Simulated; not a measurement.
# Fe3SbSe4, PBEsol: a self-consistent calculation at fixed positions

Program: an electronic-structure code (development build), plane waves with its own PAW datasets. The cell is a known structure type with other elements put in, at an estimated volume. It was generated, and needn't be a real material.

## Input

Lengths are in Å, energies in eV and positions fractional. Keys for the starting density, mixing and convergence are left out.

```yaml
crystal:
  lattice:
    - [0.0, 5.61728375, 0.0]
    - [5.61728375, 0.0, 0.0]
    - [2.80864238, 2.80864238, -5.59654524]
  atoms:
    - { symbol: Fe, position: [0.5, 0.5, 0.0] }
    - { symbol: Sb, position: [0.0, 0.0, 0.0] }
    - { symbol: Se, position: [0.61081, 0.61081, 0.26258] }
    - { symbol: Se, position: [0.38919, 0.87339, 0.73742] }
    - { symbol: Se, position: [0.12661, 0.12661, 0.26258] }
    - { symbol: Se, position: [0.87339, 0.38919, 0.73742] }
    - { symbol: Fe, position: [0.75, 0.25, 0.5] }
    - { symbol: Fe, position: [0.25, 0.75, 0.5] }
kpoints:
  mp_grid: { grid: [4, 4, 3], shift: [0.0, 0.0, 0.5] }
magnetization:
  spin_polarized: false
scf:
  occupations: { method: gaussian, width: 0.2251 }
  lower_state_search: "off"
hamiltonian:
  pseudopotentials: { kind: paw }
  xc: pbesol
basis:
  ecutwfc: 420
```

## Result

- Free energy: -41448.6359 eV per cell, -5181.0795 eV per atom (its zero depends on the PAW datasets)
- Energy extrapolated to zero smearing: -41448.4659 eV per cell
- Valence electrons: 127
- k-points at the start of the run: 17
- Spin: not polarised

Electrons near each atom are the smooth valence density's integral over a sphere (radii in Å: Fe 1.40, Sb 1.40, Se 1.40). The spheres may overlap, only waves up to 11 Å⁻¹ are summed, and the values aren't ionic charges.

| Atom | Electrons |
|---|---|
| Fe 1 | 15.60 |
| Sb 2 | 13.27 |
| Se 3 | 15.17 |
| Se 4 | 15.17 |
| Se 5 | 15.17 |
| Se 6 | 15.17 |
| Fe 7 | 15.66 |
| Fe 8 | 15.66 |

Long-wave Fourier components of the smooth valence density, as its integral over the cell times exp(-iG·r), in electrons:

| h k l | d, Å | Re | Im |
|---|---|---|---|
| 0 0 1 | 5.596 | -6.40 | 0.00 |
| 0 1 0 | 5.021 | -3.93 | 0.00 |
| 0 1 1 | 5.021 | -3.93 | 0.00 |
| 1 0 0 | 5.021 | -3.93 | 0.00 |
| 1 0 1 | 5.021 | -3.93 | 0.00 |
| 1 1 1 | 3.972 | -2.28 | 0.00 |
| 1 -1 0 | 3.972 | -2.28 | 0.00 |
| 1 -1 -1 | 3.239 | 45.1 | 45.2 |
| 1 1 0 | 3.239 | 45.1 | -45.2 |
| 1 -1 1 | 3.239 | 45.1 | -45.2 |
| 1 1 2 | 3.239 | 45.1 | 45.2 |
| 0 1 2 | 3.108 | -0.89 | 0.00 |
| 1 0 -1 | 3.108 | -0.89 | 0.00 |
| 0 1 -1 | 3.108 | -0.89 | 0.00 |

This state isn't known to be the ground state.
